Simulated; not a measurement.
# Cl2Ba2B2, a composed functional: a self-consistent calculation at fixed positions

Program: an electronic-structure code (development build), plane waves with its own PAW datasets. The cell is a known structure type with other elements put in, at an estimated volume. It was generated, and needn't be a real material.

## Input

Lengths are in Å, energies in eV and positions fractional. Keys for the starting density, mixing and convergence are left out.

```yaml
crystal:
  lattice:
    - [4.455365, 0.0, 0.0]
    - [0.0, 4.455365, 0.0]
    - [0.0, 0.0, 7.339083]
  atoms:
    - { symbol: Cl, position: [0.25, 0.25, 0.6526] }
    - { symbol: Cl, position: [0.75, 0.75, 0.3474] }
    - { symbol: Ba, position: [0.25, 0.25, 0.2091] }
    - { symbol: Ba, position: [0.75, 0.75, 0.7909] }
    - { symbol: B, position: [0.75, 0.25, 0.0] }
    - { symbol: B, position: [0.25, 0.75, 0.0] }
kpoints:
  mp_grid: { grid: [4, 4, 3], shift: [0.0, 0.0, 0.5] }
magnetization:
  spin_polarized: false
scf:
  occupations: { method: fermi_dirac, width: 0.0494 }
  lower_state_search: "off"
hamiltonian:
  pseudopotentials: { kind: paw }
  xc: { exchange: r2scan, correlation: pbe }
basis:
  ecutwfc: 500
```

## Result

- Free energy: -14408.3263 eV per cell, -2401.3877 eV per atom (its zero depends on the PAW datasets)
- Energy extrapolated to zero smearing: -14408.3078 eV per cell
- Valence electrons: 40
- k-points at the start of the run: 12
- Spin: not polarised

Electrons near each atom are the smooth valence density's integral over a sphere (radii in Å: Cl 1.28, Ba 1.40, B 1.15). The spheres may overlap, only waves up to 11 Å⁻¹ are summed, and the values aren't ionic charges.

| Atom | Electrons |
|---|---|
| Cl 1 | 6.23 |
| Cl 2 | 6.23 |
| Ba 3 | 7.48 |
| Ba 4 | 7.48 |
| B 5 | 2.28 |
| B 6 | 2.28 |

Long-wave Fourier components of the smooth valence density, as its integral over the cell times exp(-iG·r), in electrons:

| h k l | d, Å | Re | Im |
|---|---|---|---|
| 0 0 1 | 7.339 | 2.17 | 0.00 |
| 0 1 1 | 3.808 | -1.88 | 0.00 |
| 0 1 -1 | 3.808 | 1.88 | 0.00 |
| 1 0 1 | 3.808 | -1.88 | 0.00 |
| 1 0 -1 | 3.808 | 1.88 | 0.00 |
| 0 0 2 | 3.670 | -7.52 | 0.00 |
| 1 1 0 | 3.150 | -12.4 | 0.00 |
| 1 -1 0 | 3.150 | 12.4 | 0.00 |
| 1 1 1 | 2.895 | 4.60 | 0.00 |
| 1 1 -1 | 2.895 | 4.60 | 0.00 |
| 1 -1 1 | 2.895 | -4.60 | 0.00 |
| 1 -1 -1 | 2.895 | -4.60 | 0.00 |
| 0 1 2 | 2.833 | -9.05 | 0.00 |
| 0 1 -2 | 2.833 | 9.05 | 0.00 |

This state isn't known to be the ground state.
